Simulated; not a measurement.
# GeSrP2O8, LDA: a self-consistent calculation at fixed positions

Program: an electronic-structure code (development build), plane waves with its own PAW datasets. The cell matches entry 1563127 of the Crystallography Open Database, at 1.006 times its volume per atom.

## Input

Lengths are in Å, energies in eV and positions fractional. Keys for the starting density, mixing and convergence are left out.

```yaml
crystal:
  lattice:
    - [3.943025, 2.541534, 0.0]
    - [3.943025, -2.541534, 0.0]
    - [0.522467, 0.0, -7.353533]
  atoms:
    - { symbol: Ge, position: [0.0, 0.0, 0.0] }
    - { symbol: Sr, position: [0.0, 0.0, 0.5] }
    - { symbol: P, position: [0.3665, 0.3665, 0.794] }
    - { symbol: P, position: [0.6335, 0.6335, 0.206] }
    - { symbol: O, position: [0.232, 0.232, 0.9533] }
    - { symbol: O, position: [0.768, 0.768, 0.0467] }
    - { symbol: O, position: [0.3095, 0.3095, 0.6023] }
    - { symbol: O, position: [0.6905, 0.6905, 0.3977] }
    - { symbol: O, position: [0.7283, 0.2341, 0.8132] }
    - { symbol: O, position: [0.7659, 0.2717, 0.1868] }
    - { symbol: O, position: [0.2717, 0.7659, 0.1868] }
    - { symbol: O, position: [0.2341, 0.7283, 0.8132] }
kpoints:
  mp_grid: { grid: [4, 4, 3], shift: [0.0, 0.0, 0.0] }
magnetization:
  spin_polarized: false
scf:
  occupations: { method: fermi_dirac }
  lower_state_search: "off"
hamiltonian:
  pseudopotentials: { kind: paw }
  xc: lda
basis:
  ecutwfc: 420
```

## Result

- Free energy: -13562.9848 eV per cell, -1130.2487 eV per atom (its zero depends on the PAW datasets)
- Energy extrapolated to zero smearing: -13562.9848 eV per cell
- Valence electrons: 82
- k-points at the start of the run: 17
- Spin: not polarised

Electrons near each atom are the smooth valence density's integral over a sphere (radii in Å: Ge 1.40, Sr 1.40, P 1.39, O 0.95). The spheres may overlap, only waves up to 11 Å⁻¹ are summed, and the values aren't ionic charges.

| Atom | Electrons |
|---|---|
| Ge 1 | 14.55 |
| Sr 2 | 7.96 |
| P 3 | 9.77 |
| P 4 | 9.77 |
| O 5 | 5.95 |
| O 6 | 5.95 |
| O 7 | 5.85 |
| O 8 | 5.85 |
| O 9 | 5.91 |
| O 10 | 5.91 |
| O 11 | 5.91 |
| O 12 | 5.91 |

Long-wave Fourier components of the smooth valence density, as the integral over the cell of the density times exp(-iG·r), in electrons:

| h k l | d, Å | Re | Im |
|---|---|---|---|
| 0 0 1 | 7.354 | 17.2 | 0.00 |
| 0 1 0 | 4.269 | 10.8 | 0.00 |
| 1 0 0 | 4.269 | 10.8 | 0.00 |
| 1 1 0 | 3.933 | 18.5 | 0.00 |
| 0 1 1 | 3.755 | 19.6 | 0.00 |
| 1 0 1 | 3.755 | 19.6 | 0.00 |
| 0 0 2 | 3.677 | 9.51 | 0.00 |
| 0 1 -1 | 3.632 | -3.76 | 0.00 |
| 1 0 -1 | 3.632 | -3.76 | 0.00 |
| 1 1 1 | 3.575 | -3.02 | 0.00 |
| 1 1 -1 | 3.370 | 19.5 | 0.00 |
| 0 1 2 | 2.841 | 13.1 | 0.00 |
| 1 0 2 | 2.841 | 13.1 | 0.00 |
| 1 1 2 | 2.786 | -4.35 | 0.00 |

This state isn't known to be the ground state.
